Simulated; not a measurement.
# GeSrP2O8, PBEsol: a self-consistent calculation at fixed positions

Program: an electronic-structure code (development build), plane waves with its own PAW datasets. The cell is a slab in vacuum. It was generated, and needn't be a real material.

## Input

Lengths are in Å, energies in eV and positions fractional. Keys for the starting density, mixing and convergence are left out.

```yaml
crystal:
  lattice:
    - [4.709486, 0.0, 0.0]
    - [-0.396961, 7.228966, 0.0]
    - [0.0, 0.0, 12.896188]
  atoms:
    - { symbol: Ge, position: [0.806513, 0.984597, 0.151864] }
    - { symbol: Sr, position: [0.776532, 0.493063, 0.156628] }
    - { symbol: P, position: [0.237571, 0.827757, 0.287705] }
    - { symbol: P, position: [0.29755, 0.189617, 0.05514] }
    - { symbol: O, position: [0.459251, 0.962564, 0.242584] }
    - { symbol: O, position: [0.124766, 0.051734, 0.107156] }
    - { symbol: O, position: [0.381286, 0.612882, 0.268486] }
    - { symbol: O, position: [0.241419, 0.408525, 0.058463] }
    - { symbol: O, position: [0.974221, 0.834722, 0.23931] }
    - { symbol: O, position: [0.915609, 0.192053, 0.271224] }
    - { symbol: O, position: [0.615879, 0.177316, 0.095076] }
    - { symbol: O, position: [0.644128, 0.823785, 0.071353] }
kpoints:
  mp_grid: { grid: [4, 3, 1], shift: [0.5, 0.5, 0.0] }
magnetization:
  spin_polarized: false
scf:
  occupations: { method: fermi_dirac, width: 0.0212 }
  lower_state_search: "off"
hamiltonian:
  pseudopotentials: { kind: paw }
  xc: pbesol
basis:
  ecutwfc: 420
```

## Result

- Free energy: -13706.5933 eV per cell, -1142.2161 eV per atom (its zero depends on the PAW datasets)
- Energy extrapolated to zero smearing: -13706.5904 eV per cell
- Valence electrons: 82
- k-points at the start of the run: 6
- Spin: not polarised

Electrons near each atom are the smooth valence density's integral over a sphere (radii in Å: Ge 1.40, Sr 1.40, P 1.39, O 0.95). The spheres may overlap, only waves up to 11 Å⁻¹ are summed, and the values aren't ionic charges.

| Atom | Electrons |
|---|---|
| Ge 1 | 15.44 |
| Sr 2 | 7.98 |
| P 3 | 8.35 |
| P 4 | 8.21 |
| O 5 | 5.87 |
| O 6 | 6.16 |
| O 7 | 5.56 |
| O 8 | 5.68 |
| O 9 | 6.13 |
| O 10 | 5.35 |
| O 11 | 5.88 |
| O 12 | 5.63 |

Long-wave Fourier components of the smooth valence density, as the integral over the cell of the density times exp(-iG·r), in electrons:

| h k l | d, Å | Re | Im |
|---|---|---|---|
| 0 0 1 | 12.896 | 35.9 | -60.3 |
| 0 1 0 | 7.229 | 19.5 | 0.37 |
| 0 0 2 | 6.448 | -18.9 | -37.2 |
| 0 1 1 | 6.306 | 12.7 | -22.2 |
| 0 1 -1 | 6.306 | 4.14 | 9.34 |
| 0 1 2 | 4.812 | -12.4 | -22.3 |
| 0 1 -2 | 4.812 | -1.97 | 1.47 |
| 1 0 0 | 4.702 | 1.77 | 8.95 |
| 1 0 1 | 4.418 | 7.41 | 3.26 |
| 1 0 -1 | 4.418 | -9.66 | 10.2 |
| 0 0 3 | 4.299 | -11.5 | -4.05 |
| 1 -1 0 | 4.045 | 5.82 | 12.3 |
| 1 -1 1 | 3.859 | 16.7 | 3.31 |
| 1 -1 -1 | 3.859 | -0.36 | 6.13 |

This state isn't known to be the ground state.
